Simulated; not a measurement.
# Pb2Ti2O6, r2SCAN: a self-consistent calculation at fixed positions

Program: an electronic-structure code (development build), plane waves with its own PAW datasets. The cell matches entry 2107529 of the Crystallography Open Database, at 1.019 times its volume per atom.

## Input

Lengths are in Å, energies in eV and positions fractional. Keys for the starting density, mixing and convergence are left out.

```yaml
crystal:
  lattice:
    - [3.98856891, 0.0, 3.98856891]
    - [0.0, 3.98856891, 0.0]
    - [3.98856891, 0.0, -3.98856891]
  atoms:
    - { symbol: Pb, position: [0.0, 0.0, 0.0] }
    - { symbol: Pb, position: [0.5, 0.0, 0.5] }
    - { symbol: Ti, position: [0.0, 0.5, 0.5] }
    - { symbol: Ti, position: [0.5, 0.5, 0.0] }
    - { symbol: O, position: [0.25, 0.5, 0.75] }
    - { symbol: O, position: [0.75, 0.5, 0.25] }
    - { symbol: O, position: [0.0, 0.0, 0.5] }
    - { symbol: O, position: [0.5, 0.0, 0.0] }
    - { symbol: O, position: [0.25, 0.5, 0.25] }
    - { symbol: O, position: [0.75, 0.5, 0.75] }
kpoints:
  mp_grid: { grid: [3, 5, 3], shift: [0.0, 0.0, 0.0] }
magnetization:
  spin_polarized: true
scf:
  occupations: { method: cold, width: 0.2757 }
hamiltonian:
  pseudopotentials: { kind: paw }
  xc: r2scan
basis:
  ecutwfc: 500
```

## Result

- Free energy: -32271.4076 eV per cell, -3227.1408 eV per atom (its zero depends on the PAW datasets)
- Energy extrapolated to zero smearing: -32271.4076 eV per cell
- Valence electrons: 88
- k-points at the start of the run: 9
- Spin: collinear, with every site's spin moment under 0.01 μB

Electrons near each atom are the smooth valence density's integral over a sphere (radii in Å: Pb 1.40, Ti 1.40, O 0.95). The spheres may overlap, only waves up to 11 Å⁻¹ are summed, and the values aren't ionic charges.

| Atom | Electrons |
|---|---|
| Pb 1 | 11.74 |
| Pb 2 | 11.74 |
| Ti 3 | 11.64 |
| Ti 4 | 11.64 |
| O 5 | 5.71 |
| O 6 | 5.71 |
| O 7 | 5.71 |
| O 8 | 5.71 |
| O 9 | 5.71 |
| O 10 | 5.71 |

Long-wave Fourier components of the smooth valence density, as its integral over the cell times exp(-iG·r), in electrons:

| h k l | d, Å | Re | Im |
|---|---|---|---|
| 1 0 -1 | 3.989 | -8.70 | 0.00 |
| 0 1 0 | 3.989 | -8.70 | 0.00 |
| 1 0 1 | 3.989 | -8.70 | 0.00 |
| 0 0 2 | 2.820 | 18.8 | 0.00 |
| 1 1 -1 | 2.820 | 18.8 | 0.00 |
| 1 -1 -1 | 2.820 | 18.8 | 0.00 |
| 1 1 1 | 2.820 | 18.8 | 0.00 |
| 1 -1 1 | 2.820 | 18.8 | 0.00 |
| 2 0 0 | 2.820 | 18.8 | 0.00 |
| 0 1 2 | 2.303 | 21.4 | 0.00 |
| 0 1 -2 | 2.303 | 21.4 | 0.00 |
| 2 1 0 | 2.303 | 21.4 | 0.00 |
| 2 -1 0 | 2.303 | 21.4 | 0.00 |
| 2 0 -2 | 1.994 | 36.2 | 0.00 |

This state isn't known to be the ground state.
